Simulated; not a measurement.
# TbAl2Ge2, r2SCAN: a self-consistent calculation at fixed positions

Program: an electronic-structure code (development build), plane waves with its own PAW datasets. The cell is strained, with displaced atoms. It was generated, and needn't be a real material.

## Input

Lengths are in Å, energies in eV and positions fractional. Keys for the starting density, mixing and convergence are left out.

```yaml
crystal:
  lattice:
    - [4.314652, 1.5e-05, -0.000852]
    - [-2.157313, 3.736197, 0.001726]
    - [-0.001339, 0.00236, 6.787313]
  atoms:
    - { symbol: Tb, position: [0.984839, 0.982323, 0.01748] }
    - { symbol: Al, position: [0.308168, 0.672543, 0.610972] }
    - { symbol: Al, position: [0.688211, 0.397514, 0.380794] }
    - { symbol: Ge, position: [0.322751, 0.612151, 0.23045] }
    - { symbol: Ge, position: [0.651554, 0.283587, 0.714935] }
kpoints:
  mp_grid: { grid: [5, 5, 3], shift: [0.0, 0.0, 0.0] }
magnetization:
  spin_polarized: false
scf:
  occupations: { method: gaussian, width: 0.1248 }
  lower_state_search: standard
hamiltonian:
  pseudopotentials: { kind: paw }
  xc: r2scan
basis:
  ecutwfc: 500
```

## Result

- Free energy: -19639.5594 eV per cell, -3927.9119 eV per atom (its zero depends on the PAW datasets)
- Energy extrapolated to zero smearing: -19639.5332 eV per cell
- Valence electrons: 53
- k-points at the start of the run: 38
- Spin: not polarised

Electrons near each atom are the smooth valence density's integral over a sphere (radii in Å: Tb 1.40, Al 1.40, Ge 1.40). The spheres may overlap, only waves up to 11 Å⁻¹ are summed, and the values aren't ionic charges.

| Atom | Electrons |
|---|---|
| Tb 1 | 16.78 |
| Al 2 | 2.10 |
| Al 3 | 2.19 |
| Ge 4 | 13.23 |
| Ge 5 | 13.25 |

Long-wave Fourier components of the smooth valence density, as the integral over the cell of the density times exp(-iG·r), in electrons:

| h k l | d, Å | Re | Im |
|---|---|---|---|
| 0 0 1 | 6.787 | 12.2 | -2.16 |
| 1 0 0 | 3.736 | 1.44 | 0.38 |
| 1 -1 0 | 3.736 | 2.46 | 2.14 |
| 0 1 0 | 3.736 | 1.44 | -1.89 |
| 0 0 2 | 3.394 | -7.03 | -9.80 |
| 1 -1 -1 | 3.274 | -2.55 | 8.58 |
| 0 1 1 | 3.274 | 28.2 | 8.68 |
| 1 0 1 | 3.273 | -3.03 | -4.42 |
| 1 0 -1 | 3.273 | 29.6 | 0.88 |
| 1 -1 1 | 3.272 | 30.3 | -3.04 |
| 0 1 -1 | 3.272 | -3.55 | -0.24 |
| 1 -1 -2 | 2.513 | 17.6 | -3.47 |
| 0 1 2 | 2.513 | 15.8 | 3.42 |
| 1 0 2 | 2.512 | 19.1 | 3.01 |

This state isn't known to be the ground state. Spin polarisation was switched off, and a magnetic state may lie much lower.
